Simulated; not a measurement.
# AsNCa3, BLYP: a self-consistent calculation at fixed positions

Program: an electronic-structure code (development build), plane waves with its own PAW datasets. The cell is a known structure type with other elements put in, then strained and with its atoms displaced. It was generated, and needn't be a real material.

## Input

Lengths are in Å, energies in eV and positions fractional. Keys for the starting density, mixing and convergence are left out.

```yaml
crystal:
  lattice:
    - [4.635239, -0.005077, -0.051027]
    - [-0.005077, 4.764589, 0.026781]
    - [-0.051027, 0.026781, 4.788215]
  atoms:
    - { symbol: As, position: [0.491294, 0.501382, 0.516112] }
    - { symbol: "N", position: [0.018314, 0.014366, 0.000209] }
    - { symbol: Ca, position: [0.009096, 0.516953, 0.501775] }
    - { symbol: Ca, position: [0.496565, 0.99549, 0.497816] }
    - { symbol: Ca, position: [0.51725, 0.505502, 0.994797] }
kpoints:
  mp_grid: { grid: [4, 4, 4], shift: [0.0, 0.5, 0.0] }
magnetization:
  spin_polarized: false
scf:
  occupations: { method: fermi_dirac }
  lower_state_search: "off"
hamiltonian:
  pseudopotentials: { kind: paw }
  xc: blyp
basis:
  ecutwfc: 420
```

## Result

- Free energy: -10715.5905 eV per cell, -2143.1181 eV per atom (its zero depends on the PAW datasets)
- Energy extrapolated to zero smearing: -10715.5886 eV per cell
- Valence electrons: 50
- k-points at the start of the run: 32
- Spin: not polarised

Electrons near each atom are the smooth valence density's integral over a sphere (radii in Å: As 1.40, N 1.02, Ca 1.40). The spheres may overlap, only waves up to 11 Å⁻¹ are summed, and the values aren't ionic charges.

| Atom | Electrons |
|---|---|
| As 1 | 15.22 |
| N 2 | 4.35 |
| Ca 3 | 8.99 |
| Ca 4 | 8.86 |
| Ca 5 | 8.86 |

Long-wave Fourier components of the smooth valence density, as the integral over the cell of the density times exp(-iG·r), in electrons:

| h k l | d, Å | Re | Im |
|---|---|---|---|
| 0 0 1 | 4.787 | -15.9 | 1.54 |
| 0 1 0 | 4.764 | -15.9 | 0.99 |
| 1 0 0 | 4.634 | -15.7 | -1.01 |
| 0 1 1 | 3.396 | 8.75 | -2.57 |
| 1 0 -1 | 3.366 | 8.71 | 2.50 |
| 0 1 -1 | 3.358 | 8.73 | 0.42 |
| 1 -1 0 | 3.325 | 8.70 | -0.09 |
| 1 1 0 | 3.319 | 8.66 | -0.45 |
| 1 0 1 | 3.294 | 8.66 | 0.14 |
| 1 -1 -1 | 2.761 | 9.39 | -2.01 |
| 1 1 -1 | 2.737 | 9.11 | -3.54 |
| 1 1 1 | 2.718 | 8.96 | -1.24 |
| 1 -1 1 | 2.702 | 9.07 | 0.30 |
| 0 0 2 | 2.394 | 24.6 | -1.46 |

This state isn't known to be the ground state.
